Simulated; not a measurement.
# P2I4, PBE: a self-consistent calculation at fixed positions

Program: an electronic-structure code (development build), plane waves with its own PAW datasets. The cell is strained, with displaced atoms. It was generated, and needn't be a real material.

## Input

Lengths are in Å, energies in eV and positions fractional. Keys for the starting density, mixing and convergence are left out.

```yaml
crystal:
  lattice:
    - [4.545989, -0.063799, 0.031304]
    - [0.926593, 7.018823, 0.095203]
    - [2.118509, 0.965089, 7.209442]
  atoms:
    - { symbol: P, position: [0.719717, 0.13213, 0.901489] }
    - { symbol: P, position: [0.426774, 0.884351, 0.025004] }
    - { symbol: I, position: [0.382576, 0.238542, 0.679129] }
    - { symbol: I, position: [0.514707, 0.801464, 0.328989] }
    - { symbol: I, position: [0.197443, 0.303442, 0.221244] }
    - { symbol: I, position: [0.779383, 0.716529, 0.789002] }
kpoints:
  mp_grid: { grid: [4, 3, 3], shift: [0.5, 0.0, 0.0] }
magnetization:
  spin_polarized: false
scf:
  occupations: { method: fermi_dirac }
  lower_state_search: "off"
hamiltonian:
  pseudopotentials: { kind: paw }
  xc: pbe
basis:
  ecutwfc: 420
```

## Result

- Free energy: -31562.0198 eV per cell, -5260.3366 eV per atom (its zero depends on the PAW datasets)
- Energy extrapolated to zero smearing: -31562.0119 eV per cell
- Valence electrons: 78
- k-points at the start of the run: 18
- Spin: not polarised

Electrons near each atom are the smooth valence density's integral over a sphere (radii in Å: P 1.39, I 1.40). The spheres may overlap, only waves up to 11 Å⁻¹ are summed, and the values aren't ionic charges.

| Atom | Electrons |
|---|---|
| P 1 | 4.20 |
| P 2 | 4.60 |
| I 3 | 15.02 |
| I 4 | 15.10 |
| I 5 | 14.98 |
| I 6 | 15.10 |

Long-wave Fourier components of the smooth valence density, as its integral over the cell times exp(-iG·r), in electrons:

| h k l | d, Å | Re | Im |
|---|---|---|---|
| 0 0 1 | 7.181 | 0.03 | 1.68 |
| 0 1 0 | 6.953 | 3.47 | -0.59 |
| 0 1 1 | 5.416 | 0.06 | 0.52 |
| 0 1 -1 | 4.659 | 0.39 | 1.11 |
| 1 0 0 | 4.348 | -19.0 | -5.56 |
| 1 0 1 | 4.264 | -8.59 | 5.85 |
| 1 1 1 | 3.922 | -17.4 | -1.50 |
| 1 1 0 | 3.810 | -36.9 | -3.22 |
| 0 0 2 | 3.591 | -31.7 | 3.65 |
| 1 -1 0 | 3.574 | 20.0 | 6.56 |
| 0 2 0 | 3.476 | -39.2 | 7.65 |
| 0 1 2 | 3.405 | -19.4 | 5.64 |
| 1 -1 1 | 3.402 | 26.6 | 9.32 |
| 1 0 -1 | 3.341 | 22.2 | 3.38 |

This state isn't known to be the ground state.
